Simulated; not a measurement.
# Ga8H8Ge8Ca7, PBEsol: a self-consistent calculation at fixed positions

Program: an electronic-structure code (development build), plane waves with its own PAW datasets. The cell is a crystal's, with a point defect. It was generated, and needn't be a real material. It carries a charge of -1 e.

## Input

Lengths are in Å, energies in eV and positions fractional. Keys for the starting density, mixing and convergence are left out.

```yaml
crystal:
  lattice:
    - [6.410369, 3.76791, -0.03021]
    - [-4.022371, 7.100713, 0.061092]
    - [-2.081435, 3.591363, 9.727023]
  atoms:
    - { symbol: Ga, position: [0.365584, 0.371467, 0.273413] }
    - { symbol: Ga, position: [0.366135, 0.850222, 0.286815] }
    - { symbol: Ga, position: [0.816597, 0.616582, 0.299059] }
    - { symbol: Ga, position: [0.812488, 0.374953, 0.782128] }
    - { symbol: Ga, position: [0.835475, 0.11937, 0.28338] }
    - { symbol: Ga, position: [0.840722, 0.860359, 0.786371] }
    - { symbol: Ga, position: [0.339032, 0.625519, 0.763472] }
    - { symbol: Ga, position: [0.346798, 0.116387, 0.783801] }
    - { symbol: H, position: [0.832107, 0.518356, 0.469227] }
    - { symbol: H, position: [0.830312, 0.019199, 0.456012] }
    - { symbol: H, position: [0.352258, 0.51395, 0.967673] }
    - { symbol: H, position: [0.321527, 0.267866, 0.474511] }
    - { symbol: H, position: [0.314111, 0.02426, 0.960062] }
    - { symbol: H, position: [0.308585, 0.775935, 0.467939] }
    - { symbol: H, position: [0.834279, 0.275889, 0.961859] }
    - { symbol: H, position: [0.825082, 0.763738, 0.973822] }
    - { symbol: Ge, position: [0.655527, 0.878283, 0.216699] }
    - { symbol: Ge, position: [0.65961, 0.376495, 0.22242] }
    - { symbol: Ge, position: [0.161037, 0.136572, 0.218704] }
    - { symbol: Ge, position: [0.188875, 0.898116, 0.714046] }
    - { symbol: Ge, position: [0.163808, 0.648173, 0.210341] }
    - { symbol: Ge, position: [0.17175, 0.376731, 0.736607] }
    - { symbol: Ge, position: [0.673372, 0.154759, 0.69244] }
    - { symbol: Ge, position: [0.663138, 0.668712, 0.705264] }
    - { symbol: Ca, position: [0.01051, 0.005291, 0.993697] }
    - { symbol: Ca, position: [0.985496, 0.515595, 0.987275] }
    - { symbol: Ca, position: [0.473784, 0.735465, 0.014563] }
    - { symbol: Ca, position: [0.480976, 0.517216, 0.491793] }
    - { symbol: Ca, position: [0.481204, 0.260466, 0.998671] }
    - { symbol: Ca, position: [0.998868, 0.756518, 0.494736] }
    - { symbol: Ca, position: [0.997084, 0.249841, 0.510693] }
kpoints:
  mp_grid: { grid: [3, 3, 2], shift: [0.5, 0.0, 0.5] }
magnetization:
  spin_polarized: false
scf:
  occupations: { method: fermi_dirac, width: 0.0302 }
  lower_state_search: "off"
hamiltonian:
  pseudopotentials: { kind: paw }
  xc: pbesol
total_charge: -1
basis:
  ecutwfc: 420
```

## Result

- Free energy: -76656.3521 eV per cell, -2472.7856 eV per atom (its zero depends on the PAW datasets)
- Energy extrapolated to zero smearing: -76656.3464 eV per cell
- Valence electrons: 295
- k-points at the start of the run: 9
- Spin: not polarised

Electrons near each atom are the smooth valence density's integral over a sphere (radii in Å: Ga 1.40, H 0.66, Ge 1.40, Ca 1.40). The spheres may overlap, only waves up to 11 Å⁻¹ are summed, and the values aren't ionic charges.

| Atom | Electrons |
|---|---|
| Ga 1 | 12.16 |
| Ga 2 | 12.27 |
| Ga 3 | 12.27 |
| Ga 4 | 12.18 |
| Ga 5 | 12.26 |
| Ga 6 | 12.19 |
| Ga 7 | 12.20 |
| Ga 8 | 12.29 |
| H 9 | 0.67 |
| H 10 | 0.65 |
| H 11 | 0.64 |
| H 12 | 0.59 |
| H 13 | 0.66 |
| H 14 | 0.63 |
| H 15 | 0.65 |
| H 16 | 0.63 |
| Ge 17 | 13.20 |
| Ge 18 | 13.18 |
| Ge 19 | 12.93 |
| Ge 20 | 13.02 |
| Ge 21 | 12.96 |
| Ge 22 | 13.06 |
| Ge 23 | 12.95 |
| Ge 24 | 13.03 |
| Ca 25 | 8.43 |
| Ca 26 | 8.42 |
| Ca 27 | 8.46 |
| Ca 28 | 8.45 |
| Ca 29 | 8.46 |
| Ca 30 | 8.43 |
| Ca 31 | 8.43 |

Long-wave Fourier components of the smooth valence density, as the integral over the cell of the density times exp(-iG·r), in electrons:

| h k l | d, Å | Re | Im |
|---|---|---|---|
| 0 0 1 | 9.695 | 5.55 | 0.04 |
| 0 1 1 | 7.561 | 8.24 | -0.52 |
| 0 1 0 | 7.481 | -8.48 | 3.29 |
| 1 0 0 | 7.435 | -0.53 | 0.05 |
| 1 0 -1 | 5.924 | -8.20 | -10.3 |
| 1 0 1 | 5.876 | -1.81 | -1.33 |
| 1 1 1 | 5.332 | -8.12 | -3.17 |
| 1 1 0 | 5.321 | 12.3 | -4.66 |
| 1 -1 -1 | 5.271 | -7.65 | -2.11 |
| 1 -1 0 | 5.226 | 9.73 | -0.19 |
| 0 1 2 | 5.104 | -7.34 | -3.13 |
| 0 1 -1 | 5.030 | 3.59 | -3.33 |
| 0 0 2 | 4.848 | -107 | -2.36 |
| 1 1 2 | 4.214 | 6.72 | -2.61 |

This state isn't known to be the ground state.
